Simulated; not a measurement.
# TeCl4, a composed functional: a self-consistent calculation at fixed positions

Program: an electronic-structure code (development build), plane waves with its own PAW datasets. The system is an isolated atom, molecule or cluster in a periodic box.

## Input

Lengths are in Å, energies in eV and positions fractional. Keys for the starting density, mixing and convergence are left out.

```yaml
crystal:
  lattice:
    - [12.848993, 0.0, 0.0]
    - [0.0, 12.424681, 0.0]
    - [0.0, 0.0, 12.576491]
  atoms:
    - { symbol: Te, position: [0.498233811, 0.481025181, 0.539668844] }
    - { symbol: Cl, position: [0.511134673, 0.523852668, 0.369909203] }
    - { symbol: Cl, position: [0.637935871, 0.399295024, 0.59463274] }
    - { symbol: Cl, position: [0.362064129, 0.374428889, 0.560662716] }
    - { symbol: Cl, position: [0.469911625, 0.625571111, 0.630090797] }
kpoints:
  mp_grid: { grid: [1, 1, 1], shift: [0.0, 0.0, 0.0] }
magnetization:
  spin_polarized: false
scf:
  occupations: { method: gaussian, width: 0.0341 }
  lower_state_search: "off"
hamiltonian:
  pseudopotentials: { kind: paw }
  xc: { exchange: r2scan, correlation: pbesol }
basis:
  ecutwfc: 500
```

## Result

- Free energy: -11350.3166 eV per cell, -2270.0633 eV per atom (its zero depends on the PAW datasets)
- Energy extrapolated to zero smearing: -11350.3166 eV per cell
- Valence electrons: 44
- k-points at the start of the run: 1
- Spin: not polarised

Electrons near each atom are the smooth valence density's integral over a sphere (radii in Å: Te 1.40, Cl 1.28). The spheres may overlap, only waves up to 11 Å⁻¹ are summed, and the values aren't ionic charges.

| Atom | Electrons |
|---|---|
| Te 1 | 14.61 |
| Cl 2 | 6.37 |
| Cl 3 | 6.39 |
| Cl 4 | 6.36 |
| Cl 5 | 6.40 |

Long-wave Fourier components of the smooth valence density, as its integral over the cell times exp(-iG·r), in electrons:

| h k l | d, Å | Re | Im |
|---|---|---|---|
| 1 0 0 | 12.849 | -37.4 | -0.98 |
| 0 0 1 | 12.576 | -35.8 | 10.0 |
| 0 1 0 | 12.425 | -36.7 | -4.82 |
| 1 0 1 | 8.988 | 30.7 | -6.24 |
| 1 0 -1 | 8.988 | 30.0 | 8.62 |
| 1 1 0 | 8.932 | 31.9 | 1.78 |
| 1 -1 0 | 8.932 | 31.6 | -1.64 |
| 0 1 1 | 8.839 | 31.8 | -1.48 |
| 0 1 -1 | 8.839 | 28.4 | 12.2 |
| 1 1 1 | 7.282 | -26.1 | 2.91 |
| 1 1 -1 | 7.282 | -25.3 | -8.94 |
| 1 -1 1 | 7.282 | -26.1 | 6.28 |
| 1 -1 -1 | 7.282 | -26.6 | -1.68 |
| 2 0 0 | 6.425 | 23.2 | 1.70 |

This state isn't known to be the ground state.
